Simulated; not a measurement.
# Cl4Pd2, a composed functional: a self-consistent calculation at fixed positions

Program: an electronic-structure code (development build), plane waves with its own PAW datasets. The cell is a crystal's, with a point defect. It was generated, and needn't be a real material.

## Input

Lengths are in Å, energies in eV and positions fractional. Keys for the starting density, mixing and convergence are left out.

```yaml
crystal:
  lattice:
    - [3.741332, 0.008079, 0.005827]
    - [0.007082, 3.287539, -0.004297]
    - [0.016824, -0.01415, 10.766471]
  atoms:
    - { symbol: Cl, position: [0.003687, 0.482902, 0.999301], spin: 0.0 }
    - { symbol: Pd, position: [0.484836, 0.995715, 0.495361], spin: 1.0 }
    - { symbol: Pd, position: [0.201648, 0.973795, 0.131551], spin: 1.0 }
    - { symbol: Cl, position: [0.319141, 0.49227, 0.627309], spin: 0.0 }
    - { symbol: Cl, position: [0.662276, 0.515435, 0.366961], spin: 0.0 }
    - { symbol: Cl, position: [0.844236, 0.001856, 0.872172], spin: 0.0 }
kpoints:
  mp_grid: { grid: [3, 3, 1], shift: [0, 0, 0] }
magnetization:
  spin_polarized: true
scf:
  occupations: { method: fermi_dirac, width: 0.1468 }
hamiltonian:
  pseudopotentials: { kind: paw }
  xc:
    exchange: pbe
    correlation: pbe
    exx: [{ coeff: 0.208, omega: 0.729 }, { coeff: 0.093 }]
basis:
  ecutwfc: 420
```

## Result

The hybrid ran on the mesh above. Its free energy and density were then corrected to a 5×6×2 mesh, by adding the change that a PBE run showed between the two meshes.

- Free energy: -18268.2977 eV per cell, -3044.7163 eV per atom (its zero depends on the PAW datasets)
- Valence electrons: 64
- k-points at the start of the run: 5
- Spin: collinear, with every site's spin moment under 0.01 μB

Electrons near each atom are the smooth valence density's integral over a sphere (radii in Å: Cl 1.28, Pd 1.40). The spheres may overlap, only waves up to 11 Å⁻¹ are summed, and the values aren't ionic charges.

| Atom | Electrons |
|---|---|
| Cl 1 | 6.45 |
| Pd 2 | 17.61 |
| Pd 3 | 17.22 |
| Cl 4 | 6.32 |
| Cl 5 | 6.37 |
| Cl 6 | 6.28 |

Long-wave Fourier components of the smooth valence density, as its integral over the cell times exp(-iG·r), in electrons:

| h k l | d, Å | Re | Im |
|---|---|---|---|
| 0 0 1 | 10.766 | -3.37 | -8.55 |
| 0 0 2 | 5.383 | 18.8 | -8.92 |
| 1 0 0 | 3.741 | -6.57 | -10.7 |
| 0 0 3 | 3.589 | -15.8 | -6.11 |
| 1 0 1 | 3.537 | 17.6 | -5.13 |
| 1 0 -1 | 3.531 | 30.1 | -4.11 |
| 0 1 0 | 3.288 | 17.0 | 2.11 |
| 0 1 -1 | 3.147 | -1.79 | 6.88 |
| 0 1 1 | 3.142 | 2.02 | -5.90 |
| 1 0 2 | 3.077 | -28.7 | -3.39 |
| 1 0 -2 | 3.068 | 11.8 | 1.98 |
| 0 1 -2 | 2.809 | 5.98 | 6.91 |
| 0 1 2 | 2.802 | 8.69 | -7.26 |
| 0 0 4 | 2.692 | -5.90 | 2.21 |

This state isn't known to be the ground state.
